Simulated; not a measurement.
# Ba2Co2O6, a composed functional +U: a self-consistent calculation at fixed positions

Program: an electronic-structure code (development build), plane waves with its own PAW datasets. The cell is a known structure type with other elements put in, at an estimated volume. It was generated, and needn't be a real material.

## Input

Lengths are in Å, energies in eV and positions fractional. Keys for the starting density, mixing and convergence are left out.

```yaml
crystal:
  lattice:
    - [3.99447296, 3.99447296, 0.0]
    - [0.0, 3.99447296, 4.01264828]
    - [3.99447296, 0.0, 4.01264828]
  atoms:
    - { symbol: Ba, position: [0.0, 0.0, 0.0] }
    - { symbol: Ba, position: [0.5, 0.5, 0.5] }
    - { symbol: Co, position: [0.255, 0.245, 0.245] }
    - { symbol: Co, position: [0.755, 0.745, 0.745] }
    - { symbol: O, position: [0.4905, 0.0095, 0.0095] }
    - { symbol: O, position: [0.9905, 0.5095, 0.5095] }
    - { symbol: O, position: [0.4915, 0.5085, 0.0085] }
    - { symbol: O, position: [0.9915, 0.0085, 0.5085] }
    - { symbol: O, position: [0.4915, 0.0085, 0.5085] }
    - { symbol: O, position: [0.9915, 0.5085, 0.0085] }
  symmetry: { detect: false, time_reversal: true }
kpoints:
  mp_grid: { grid: [4, 4, 4], shift: [0.0, 0.0, 0.0] }
magnetization:
  spin_polarized: true
scf:
  occupations: { method: cold, width: 0.1913 }
  lower_state_search: "off"
hamiltonian:
  pseudopotentials: { kind: paw }
  xc:
    exchange: { pbe: { weight: 1.0, kappa: 1.114, mu: 0.2536 } }
    correlation: { pbe: 1.0 }
  hubbard:
    projectors: all-electron-ortho-atomic
    sites: [{ species: Co, l: d, u: 6.82, j: 0.86 }]
basis:
  ecutwfc: 420
```

## Result

- Free energy: -25686.4416 eV per cell, -2568.6442 eV per atom (its zero depends on the PAW datasets)
- Energy extrapolated to zero smearing: -25686.4413 eV per cell
- Valence electrons: 90
- k-points at the start of the run: 36
- Spin: collinear
- Total spin moment of the cell: about 2.0 μB

Electrons near each atom are the smooth valence density's integral over a sphere (radii in Å: Ba 1.40, Co 1.39, O 0.95). The spheres may overlap, only waves up to 11 Å⁻¹ are summed, and the values aren't ionic charges. The spin moments are the program's own, from other spheres that don't overlap.

| Atom | Electrons | Spin moment, μB |
|---|---|---|
| Ba 1 | 7.42 | 0.00 |
| Ba 2 | 7.42 | 0.00 |
| Co 3 | 16.92 | 2.17 |
| Co 4 | 16.92 | 2.17 |
| O 5 | 5.61 | -0.43 |
| O 6 | 5.61 | -0.43 |
| O 7 | 5.60 | -0.45 |
| O 8 | 5.60 | -0.45 |
| O 9 | 5.60 | -0.45 |
| O 10 | 5.60 | -0.45 |

Long-wave Fourier components of the smooth valence density, as the integral over the cell of the density times exp(-iG·r), in electrons:

| h k l | d, Å | Re | Im |
|---|---|---|---|
| 0 1 1 | 4.013 | -27.4 | -0.79 |
| 1 0 1 | 3.994 | -27.5 | 0.00 |
| 1 1 0 | 3.994 | -27.5 | 0.00 |
| 1 0 -1 | 2.831 | 21.5 | -2.56 |
| 1 1 2 | 2.831 | 21.5 | 2.56 |
| 1 2 1 | 2.831 | 21.5 | 2.56 |
| 1 -1 0 | 2.831 | 21.5 | -2.56 |
| 0 1 -1 | 2.825 | 21.5 | 0.00 |
| 2 1 1 | 2.825 | 21.4 | 0.00 |
| 0 1 2 | 2.418 | 0.00 | -0.05 |
| 0 2 1 | 2.418 | 0.00 | 0.05 |
| 1 0 2 | 2.410 | 0.00 | -0.02 |
| 1 1 -1 | 2.410 | 0.00 | 0.02 |
| 1 2 0 | 2.410 | 0.00 | 0.02 |

This state isn't known to be the ground state.
